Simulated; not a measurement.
# Eu2Ir2In8, PBE: a self-consistent calculation at fixed positions

Program: an electronic-structure code (development build), plane waves with its own PAW datasets. The cell matches entry 7032181 of the Crystallography Open Database, at 0.997 times its volume per atom.

## Input

Lengths are in Å, energies in eV and positions fractional. Keys for the starting density, mixing and convergence are left out.

```yaml
crystal:
  lattice:
    - [4.556871, 0.0, 0.0]
    - [2.278436, -8.520098, 0.0]
    - [0.0, 0.0, -7.297547]
  atoms:
    - { symbol: Eu, position: [0.3748, 0.2504, 0.75] }
    - { symbol: Eu, position: [0.6252, 0.7496, 0.25] }
    - { symbol: Ir, position: [0.71906, 0.56188, 0.75] }
    - { symbol: Ir, position: [0.28094, 0.43812, 0.25] }
    - { symbol: In, position: [0.18587, 0.62826, 0.9552] }
    - { symbol: In, position: [0.81413, 0.37174, 0.4552] }
    - { symbol: In, position: [0.81413, 0.37174, 0.0448] }
    - { symbol: In, position: [0.18587, 0.62826, 0.5448] }
    - { symbol: In, position: [0.56541, 0.86918, 0.75] }
    - { symbol: In, position: [0.43459, 0.13082, 0.25] }
    - { symbol: In, position: [0.0, 0.0, 0.0] }
    - { symbol: In, position: [0.0, 0.0, 0.5] }
kpoints:
  mp_grid: { grid: [4, 2, 3], shift: [0.0, 0.5, 0.5] }
magnetization:
  spin_polarized: false
scf:
  occupations: { method: fermi_dirac }
  lower_state_search: "off"
hamiltonian:
  pseudopotentials: { kind: paw }
  xc: pbe
basis:
  ecutwfc: 420
```

## Result

- Free energy: -86177.5134 eV per cell, -7181.4594 eV per atom (its zero depends on the PAW datasets)
- Energy extrapolated to zero smearing: -86176.5838 eV per cell
- Valence electrons: 172
- k-points at the start of the run: 8
- Spin: not polarised

Electrons near each atom are the smooth valence density's integral over a sphere (radii in Å: Eu 1.40, Ir 1.40, In 1.40). The spheres may overlap, only waves up to 11 Å⁻¹ are summed, and the values aren't ionic charges.

| Atom | Electrons |
|---|---|
| Eu 1 | 14.71 |
| Eu 2 | 14.71 |
| Ir 3 | 16.03 |
| Ir 4 | 16.03 |
| In 5 | 11.60 |
| In 6 | 11.60 |
| In 7 | 11.60 |
| In 8 | 11.60 |
| In 9 | 11.53 |
| In 10 | 11.53 |
| In 11 | 11.43 |
| In 12 | 11.43 |

Long-wave Fourier components of the smooth valence density, as its integral over the cell times exp(-iG·r), in electrons:

| h k l | d, Å | Re | Im |
|---|---|---|---|
| 0 1 0 | 8.520 | -22.4 | 0.00 |
| 0 1 1 | 5.542 | -7.64 | 0.00 |
| 0 1 -1 | 5.542 | 7.64 | 0.00 |
| 1 0 0 | 4.402 | -5.77 | 0.00 |
| 1 1 0 | 4.402 | -5.77 | 0.00 |
| 0 2 0 | 4.260 | 10.2 | 0.00 |
| 1 0 1 | 3.769 | -5.57 | 0.00 |
| 1 0 -1 | 3.769 | 5.57 | 0.00 |
| 1 1 1 | 3.769 | 5.57 | 0.00 |
| 1 1 -1 | 3.769 | -5.57 | 0.00 |
| 0 2 1 | 3.679 | 8.73 | 0.00 |
| 0 2 -1 | 3.679 | -8.73 | 0.00 |
| 0 0 2 | 3.649 | -16.3 | 0.00 |
| 1 2 0 | 3.554 | 7.46 | 0.00 |

This state isn't known to be the ground state.
